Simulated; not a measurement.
# ZnC6N6, r2SCAN: a self-consistent calculation at fixed positions

Program: an electronic-structure code (development build), plane waves with its own PAW datasets. The system is an isolated atom, molecule or cluster in a periodic box.

## Input

Lengths are in Å, energies in eV and positions fractional. Keys for the starting density, mixing and convergence are left out.

```yaml
crystal:
  lattice:
    - [14.479522, 0.0, 0.0]
    - [0.0, 14.479522, 0.0]
    - [0.0, 0.0, 14.479522]
  atoms:
    - { symbol: Zn, position: [0.5, 0.5, 0.5] }
    - { symbol: C, position: [0.635397021, 0.5, 0.5] }
    - { symbol: "N", position: [0.715510161, 0.5, 0.5] }
    - { symbol: C, position: [0.5, 0.635397021, 0.5] }
    - { symbol: "N", position: [0.5, 0.715510161, 0.5] }
    - { symbol: C, position: [0.364602979, 0.5, 0.5] }
    - { symbol: "N", position: [0.284489839, 0.5, 0.5] }
    - { symbol: C, position: [0.5, 0.364602979, 0.5] }
    - { symbol: "N", position: [0.5, 0.284489839, 0.5] }
    - { symbol: C, position: [0.5, 0.5, 0.635397021] }
    - { symbol: "N", position: [0.5, 0.5, 0.715510161] }
    - { symbol: C, position: [0.5, 0.5, 0.364602979] }
    - { symbol: "N", position: [0.5, 0.5, 0.284489839] }
kpoints:
  mp_grid: { grid: [1, 1, 1], shift: [0.0, 0.0, 0.0] }
magnetization:
  spin_polarized: false
scf:
  occupations: { method: fermi_dirac }
  lower_state_search: "off"
hamiltonian:
  pseudopotentials: { kind: paw }
  xc: r2scan
basis:
  ecutwfc: 500
```

## Result

- Free energy: -7125.4868 eV per cell, -548.1144 eV per atom (its zero depends on the PAW datasets)
- Energy extrapolated to zero smearing: -7125.4817 eV per cell
- Valence electrons: 66
- k-points at the start of the run: 1
- Spin: not polarised

Electrons near each atom are the smooth valence density's integral over a sphere (radii in Å: Zn 1.40, C 1.06, N 1.02). The spheres may overlap, only waves up to 11 Å⁻¹ are summed, and the values aren't ionic charges.

| Atom | Electrons |
|---|---|
| Zn 1 | 12.59 |
| C 2 | 4.54 |
| N 3 | 5.17 |
| C 4 | 4.54 |
| N 5 | 5.17 |
| C 6 | 4.54 |
| N 7 | 5.17 |
| C 8 | 4.54 |
| N 9 | 5.17 |
| C 10 | 4.54 |
| N 11 | 5.17 |
| C 12 | 4.54 |
| N 13 | 5.17 |

Long-wave Fourier components of the smooth valence density, as its integral over the cell times exp(-iG·r), in electrons:

| h k l | d, Å | Re | Im |
|---|---|---|---|
| 0 0 1 | 14.479 | -54.0 | 0.00 |
| 0 1 0 | 14.479 | -54.0 | 0.00 |
| 1 0 0 | 14.479 | -54.0 | 0.00 |
| 0 1 1 | 10.239 | 42.5 | 0.00 |
| 0 1 -1 | 10.239 | 42.5 | 0.00 |
| 1 0 1 | 10.239 | 42.5 | 0.00 |
| 1 0 -1 | 10.239 | 42.5 | 0.00 |
| 1 1 0 | 10.239 | 42.5 | 0.00 |
| 1 -1 0 | 10.239 | 42.5 | 0.00 |
| 1 1 1 | 8.360 | -31.5 | 0.00 |
| 1 1 -1 | 8.360 | -31.5 | 0.00 |
| 1 -1 1 | 8.360 | -31.5 | 0.00 |
| 1 -1 -1 | 8.360 | -31.5 | 0.00 |
| 0 0 2 | 7.240 | 34.4 | 0.00 |

This state isn't known to be the ground state.
